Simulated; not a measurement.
# Ge4Ce2Ni2, PBE: a self-consistent calculation at fixed positions

Program: an electronic-structure code (development build), plane waves with its own PAW datasets. The cell matches entry 1528026 of the Crystallography Open Database, at 0.960 times its volume per atom.

## Input

Lengths are in Å, energies in eV and positions fractional. Keys for the starting density, mixing and convergence are left out.

```yaml
crystal:
  lattice:
    - [2.09106605, 8.26452521, 0.0]
    - [2.09106605, -8.26452521, 0.0]
    - [0.0, 0.0, -4.14395308]
  atoms:
    - { symbol: Ge, position: [0.4572, 0.5428, 0.75] }
    - { symbol: Ge, position: [0.5428, 0.4572, 0.25] }
    - { symbol: Ce, position: [0.1087, 0.8913, 0.75], spin: 1.0 }
    - { symbol: Ce, position: [0.8913, 0.1087, 0.25], spin: 1.0 }
    - { symbol: Ge, position: [0.7483, 0.2517, 0.75] }
    - { symbol: Ge, position: [0.2517, 0.7483, 0.25] }
    - { symbol: Ni, position: [0.3179, 0.6821, 0.75], spin: 2.0 }
    - { symbol: Ni, position: [0.6821, 0.3179, 0.25], spin: 2.0 }
kpoints:
  mp_grid: { grid: [5, 5, 4], shift: [0.5, 0.5, 0.0] }
magnetization:
  spin_polarized: true
scf:
  occupations: { method: fermi_dirac }
  lower_state_search: "off"
hamiltonian:
  pseudopotentials: { kind: paw }
  xc: pbe
basis:
  ecutwfc: 420
```

## Result

- Free energy: -42016.4615 eV per cell, -5252.0577 eV per atom (its zero depends on the PAW datasets)
- Energy extrapolated to zero smearing: -42016.2803 eV per cell
- Valence electrons: 116
- k-points at the start of the run: 27
- Spin: collinear
- Total spin moment of the cell: about 0.8 μB

Electrons near each atom are the smooth valence density's integral over a sphere (radii in Å: Ge 1.40, Ce 1.40, Ni 1.38). The spheres may overlap, only waves up to 11 Å⁻¹ are summed, and the values aren't ionic charges. The spin moments are the program's own, from other spheres that don't overlap.

| Atom | Electrons | Spin moment, μB |
|---|---|---|
| Ge 1 | 13.23 | 0.00 |
| Ge 2 | 13.23 | 0.00 |
| Ce 3 | 9.42 | 0.37 |
| Ce 4 | 9.42 | 0.37 |
| Ge 5 | 13.33 | 0.00 |
| Ge 6 | 13.33 | 0.00 |
| Ni 7 | 18.11 | -0.01 |
| Ni 8 | 18.11 | -0.01 |

Long-wave Fourier components of the smooth valence density, as its integral over the cell times exp(-iG·r), in electrons:

| h k l | d, Å | Re | Im |
|---|---|---|---|
| 1 -1 0 | 8.264 | -22.2 | 0.00 |
| 2 -2 0 | 4.132 | 16.2 | 0.00 |
| 0 1 0 | 4.054 | -23.8 | 0.00 |
| 1 0 0 | 4.054 | -23.8 | 0.00 |
| 1 -1 1 | 3.704 | -21.0 | 0.00 |
| 1 -1 -1 | 3.704 | 21.0 | 0.00 |
| 1 -2 0 | 3.331 | 8.99 | 0.00 |
| 2 -1 0 | 3.331 | 8.99 | 0.00 |
| 2 -2 1 | 2.926 | 12.5 | 0.00 |
| 2 -2 -1 | 2.926 | -12.5 | 0.00 |
| 0 1 1 | 2.898 | -15.8 | 0.00 |
| 0 1 -1 | 2.898 | 15.8 | 0.00 |
| 1 0 1 | 2.898 | 15.8 | 0.00 |
| 1 0 -1 | 2.898 | -15.8 | 0.00 |

This state isn't known to be the ground state. An open f shell has many self-consistent states, and a run often ends in a higher one.
